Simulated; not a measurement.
# YNaS2, a composed functional: a self-consistent calculation at fixed positions

Program: an electronic-structure code (development build), plane waves with its own PAW datasets. The cell matches entry 2019542 of the Crystallography Open Database, at 1.029 times its volume per atom.

## Input

Lengths are in Å, energies in eV and positions fractional. Keys for the starting density, mixing and convergence are left out.

```yaml
crystal:
  lattice:
    - [3.997898, 0.0, 0.0]
    - [-1.998949, 3.462284, 0.0]
    - [-1.998949, 1.154095, 6.685031]
  atoms:
    - { symbol: "Y", position: [0.5, 0.5, 0.5] }
    - { symbol: Na, position: [0.0, 0.0, 0.0] }
    - { symbol: S, position: [0.2426, 0.7574, 0.7278] }
    - { symbol: S, position: [0.7574, 0.2426, 0.2722] }
kpoints:
  mp_grid: { grid: [5, 5, 3], shift: [0.0, 0.0, 0.0] }
magnetization:
  spin_polarized: false
scf:
  occupations: { method: gaussian, width: 0.0122 }
  lower_state_search: "off"
hamiltonian:
  pseudopotentials: { kind: paw }
  xc: { exchange: { rpw86: 0.53, rpbe: 0.47 }, correlation: lda }
basis:
  ecutwfc: 420
```

## Result

- Free energy: -7284.2318 eV per cell, -1821.0580 eV per atom (its zero depends on the PAW datasets)
- Energy extrapolated to zero smearing: -7284.2318 eV per cell
- Valence electrons: 32
- k-points at the start of the run: 24
- Spin: not polarised

Electrons near each atom are the smooth valence density's integral over a sphere (radii in Å: Y 1.40, Na 1.40, S 1.32). The spheres may overlap, only waves up to 11 Å⁻¹ are summed, and the values aren't ionic charges.

| Atom | Electrons |
|---|---|
| Y 1 | 8.81 |
| Na 2 | 8.24 |
| S 3 | 5.48 |
| S 4 | 5.48 |

Long-wave Fourier components of the smooth valence density, as its integral over the cell times exp(-iG·r), in electrons:

| h k l | d, Å | Re | Im |
|---|---|---|---|
| 0 0 1 | 6.685 | -2.26 | 0.00 |
| 0 1 0 | 3.412 | 1.34 | 0.00 |
| 1 0 0 | 3.412 | 1.34 | 0.00 |
| 1 -1 -1 | 3.412 | 1.34 | 0.00 |
| 0 0 2 | 3.342 | 6.58 | 0.00 |
| 1 0 -1 | 3.273 | 6.31 | 0.00 |
| 0 1 1 | 3.273 | 6.31 | 0.00 |
| 1 -1 0 | 3.273 | 6.31 | 0.00 |
| 0 1 -1 | 2.849 | 16.4 | 0.00 |
| 1 0 1 | 2.849 | 16.4 | 0.00 |
| 1 -1 -2 | 2.849 | 16.4 | 0.00 |
| 0 1 2 | 2.621 | 2.84 | 0.00 |
| 1 0 -2 | 2.621 | 2.84 | 0.00 |
| 1 -1 1 | 2.621 | 2.84 | 0.00 |

This state isn't known to be the ground state.
